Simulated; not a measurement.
# YbS2Na, PBE: a self-consistent calculation at fixed positions

Program: an electronic-structure code (development build), plane waves with its own PAW datasets. The cell is strained, with displaced atoms. It was generated, and needn't be a real material.

## Input

Lengths are in Å, energies in eV and positions fractional. Keys for the starting density, mixing and convergence are left out.

```yaml
crystal:
  lattice:
    - [3.958016, 0.002767, 0.083297]
    - [-1.976612, 3.469693, -0.044685]
    - [-1.837743, 1.14973, 6.511072]
  atoms:
    - { symbol: Yb, position: [0.970894, 0.003523, 0.985614] }
    - { symbol: S, position: [0.215026, 0.821942, 0.736716] }
    - { symbol: S, position: [0.69745, 0.211817, 0.241107] }
    - { symbol: Na, position: [0.503575, 0.47685, 0.487204] }
kpoints:
  mp_grid: { grid: [5, 5, 3], shift: [0.0, 0.5, 0.5] }
magnetization:
  spin_polarized: false
scf:
  occupations: { method: fermi_dirac }
  lower_state_search: "off"
hamiltonian:
  pseudopotentials: { kind: paw }
  xc: pbe
basis:
  ecutwfc: 420
```

## Result

- Free energy: -17091.4216 eV per cell, -4272.8554 eV per atom (its zero depends on the PAW datasets)
- Energy extrapolated to zero smearing: -17091.3165 eV per cell
- Valence electrons: 45
- k-points at the start of the run: 38
- Spin: not polarised

Electrons near each atom are the smooth valence density's integral over a sphere (radii in Å: Yb 1.40, S 1.32, Na 1.40). The spheres may overlap, only waves up to 11 Å⁻¹ are summed, and the values aren't ionic charges.

| Atom | Electrons |
|---|---|
| Yb 1 | 21.94 |
| S 2 | 5.35 |
| S 3 | 5.31 |
| Na 4 | 8.37 |

Long-wave Fourier components of the smooth valence density, as its integral over the cell times exp(-iG·r), in electrons:

| h k l | d, Å | Re | Im |
|---|---|---|---|
| 0 0 1 | 6.549 | 13.2 | 1.28 |
| 0 1 0 | 3.419 | 12.9 | -1.64 |
| 1 0 0 | 3.408 | 9.89 | 3.24 |
| 1 -1 -1 | 3.362 | 8.81 | 3.15 |
| 1 -1 0 | 3.281 | 18.1 | 0.10 |
| 0 0 2 | 3.275 | 17.6 | 3.34 |
| 0 1 1 | 3.271 | 18.0 | 2.94 |
| 1 0 -1 | 3.210 | 17.9 | -0.37 |
| 1 0 1 | 2.866 | 26.5 | 6.34 |
| 0 1 -1 | 2.837 | 26.7 | -2.16 |
| 1 -1 -2 | 2.766 | 25.8 | -0.63 |
| 1 -1 1 | 2.636 | 9.23 | 5.45 |
| 0 1 2 | 2.599 | 7.47 | 0.43 |
| 1 0 -2 | 2.543 | 8.85 | 1.19 |

This state isn't known to be the ground state.
